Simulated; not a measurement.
# Li4Si2O6, r2SCAN: a self-consistent calculation at fixed positions

Program: an electronic-structure code (development build), plane waves with its own PAW datasets. The cell is a known structure type with other elements put in, at an estimated volume. It was generated, and needn't be a real material.

## Input

Lengths are in Å, energies in eV and positions fractional. Keys for the starting density, mixing and convergence are left out.

```yaml
crystal:
  lattice:
    - [4.404811, 2.622813, 0.0]
    - [4.404811, -2.622813, 0.0]
    - [2.725479, 0.0, -5.931885]
  atoms:
    - { symbol: Li, position: [0.6398, 0.7512, 0.1688] }
    - { symbol: Li, position: [0.2488, 0.3602, 0.3312] }
    - { symbol: Li, position: [0.3602, 0.2488, 0.8312] }
    - { symbol: Li, position: [0.7512, 0.6398, 0.6688] }
    - { symbol: Si, position: [0.0676, 0.9324, 0.75] }
    - { symbol: Si, position: [0.9324, 0.0676, 0.25] }
    - { symbol: O, position: [0.3231, 0.6769, 0.75] }
    - { symbol: O, position: [0.6769, 0.3231, 0.25] }
    - { symbol: O, position: [0.0834, 0.2102, 0.6864] }
    - { symbol: O, position: [0.7898, 0.9166, 0.8136] }
    - { symbol: O, position: [0.9166, 0.7898, 0.3136] }
    - { symbol: O, position: [0.2102, 0.0834, 0.1864] }
kpoints:
  mp_grid: { grid: [4, 4, 3], shift: [0.0, 0.0, 0.5] }
magnetization:
  spin_polarized: false
scf:
  occupations: { method: fermi_dirac }
  lower_state_search: "off"
hamiltonian:
  pseudopotentials: { kind: paw }
  xc: r2scan
basis:
  ecutwfc: 500
```

## Result

- Free energy: -5513.9765 eV per cell, -459.4980 eV per atom (its zero depends on the PAW datasets)
- Energy extrapolated to zero smearing: -5513.9765 eV per cell
- Valence electrons: 56
- k-points at the start of the run: 17
- Spin: not polarised

Electrons near each atom are the smooth valence density's integral over a sphere (radii in Å: Li 1.40, Si 1.40, O 0.95). The spheres may overlap, only waves up to 11 Å⁻¹ are summed, and the values aren't ionic charges.

| Atom | Electrons |
|---|---|
| Li 1 | 3.13 |
| Li 2 | 3.13 |
| Li 3 | 3.13 |
| Li 4 | 3.13 |
| Si 5 | 10.78 |
| Si 6 | 10.78 |
| O 7 | 6.10 |
| O 8 | 6.10 |
| O 9 | 6.08 |
| O 10 | 6.08 |
| O 11 | 6.08 |
| O 12 | 6.08 |

Long-wave Fourier components of the smooth valence density, as the integral over the cell of the density times exp(-iG·r), in electrons:

| h k l | d, Å | Re | Im |
|---|---|---|---|
| 0 1 0 | 4.388 | 7.91 | 0.00 |
| 1 0 0 | 4.388 | 7.91 | 0.00 |
| 1 1 0 | 4.003 | 1.66 | 0.00 |
| 0 1 1 | 3.991 | -1.61 | 0.00 |
| 1 0 1 | 3.991 | 1.61 | 0.00 |
| 0 1 -1 | 3.195 | 8.21 | 0.00 |
| 1 0 -1 | 3.195 | -8.21 | 0.00 |
| 1 1 2 | 3.075 | -22.2 | 0.00 |
| 0 0 2 | 2.966 | -28.2 | 0.00 |
| 0 1 2 | 2.769 | -7.25 | 0.00 |
| 1 0 2 | 2.769 | -7.25 | 0.00 |
| 1 -1 0 | 2.623 | 12.6 | 0.00 |
| 1 2 1 | 2.561 | -14.8 | 0.00 |
| 2 1 1 | 2.561 | 14.8 | 0.00 |

This state isn't known to be the ground state.
